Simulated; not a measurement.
# Mn2Ca2Ge2, PBE: a self-consistent calculation at fixed positions

Program: an electronic-structure code (development build), plane waves with its own PAW datasets. The cell is strained, with displaced atoms. It was generated, and needn't be a real material.

## Input

Lengths are in Å, energies in eV and positions fractional. Keys for the starting density, mixing and convergence are left out.

```yaml
crystal:
  lattice:
    - [4.322551, -0.147973, 0.028755]
    - [-0.147973, 4.178619, -0.023729]
    - [0.049421, -0.040782, 7.50204]
  atoms:
    - { symbol: Mn, position: [0.947512, 0.92441, 0.981565] }
    - { symbol: Mn, position: [0.52567, 0.524001, 0.987776] }
    - { symbol: Ca, position: [0.515161, 0.005189, 0.621499] }
    - { symbol: Ca, position: [0.982104, 0.399617, 0.360364] }
    - { symbol: Ge, position: [0.510789, 0.944729, 0.166694] }
    - { symbol: Ge, position: [0.01251, 0.558912, 0.761429] }
kpoints:
  mp_grid: { grid: [4, 4, 3], shift: [0.5, 0.5, 0.5] }
magnetization:
  spin_polarized: false
scf:
  occupations: { method: fermi_dirac }
  lower_state_search: "off"
hamiltonian:
  pseudopotentials: { kind: paw }
  xc: pbe
basis:
  ecutwfc: 420
```

## Result

- Free energy: -20020.3435 eV per cell, -3336.7239 eV per atom (its zero depends on the PAW datasets)
- Energy extrapolated to zero smearing: -20020.1916 eV per cell
- Valence electrons: 78
- k-points at the start of the run: 24
- Spin: not polarised

Electrons near each atom are the smooth valence density's integral over a sphere (radii in Å: Mn 1.40, Ca 1.40, Ge 1.40). The spheres may overlap, only waves up to 11 Å⁻¹ are summed, and the values aren't ionic charges.

| Atom | Electrons |
|---|---|
| Mn 1 | 14.52 |
| Mn 2 | 14.47 |
| Ca 3 | 8.43 |
| Ca 4 | 8.40 |
| Ge 5 | 13.17 |
| Ge 6 | 13.03 |

Long-wave Fourier components of the smooth valence density, as the integral over the cell of the density times exp(-iG·r), in electrons:

| h k l | d, Å | Re | Im |
|---|---|---|---|
| 0 0 1 | 7.501 | 23.5 | 3.75 |
| 1 0 0 | 4.314 | -0.52 | 7.42 |
| 0 1 0 | 4.171 | 0.21 | 11.1 |
| 1 0 1 | 3.760 | -3.58 | 16.1 |
| 0 0 2 | 3.751 | 5.67 | -3.58 |
| 1 0 -1 | 3.720 | -5.63 | -5.93 |
| 0 1 -1 | 3.662 | 6.10 | 21.7 |
| 0 1 1 | 3.629 | -2.45 | 1.82 |
| 1 -1 0 | 3.108 | -8.18 | 2.75 |
| 1 1 0 | 2.900 | -10.4 | 2.73 |
| 1 -1 1 | 2.889 | 30.1 | -1.49 |
| 1 -1 -1 | 2.855 | 13.9 | -2.04 |
| 1 0 2 | 2.849 | -6.72 | 25.7 |
| 1 0 -2 | 2.813 | -5.83 | -15.3 |

This state isn't known to be the ground state. Spin polarisation was switched off, and a magnetic state may lie much lower.
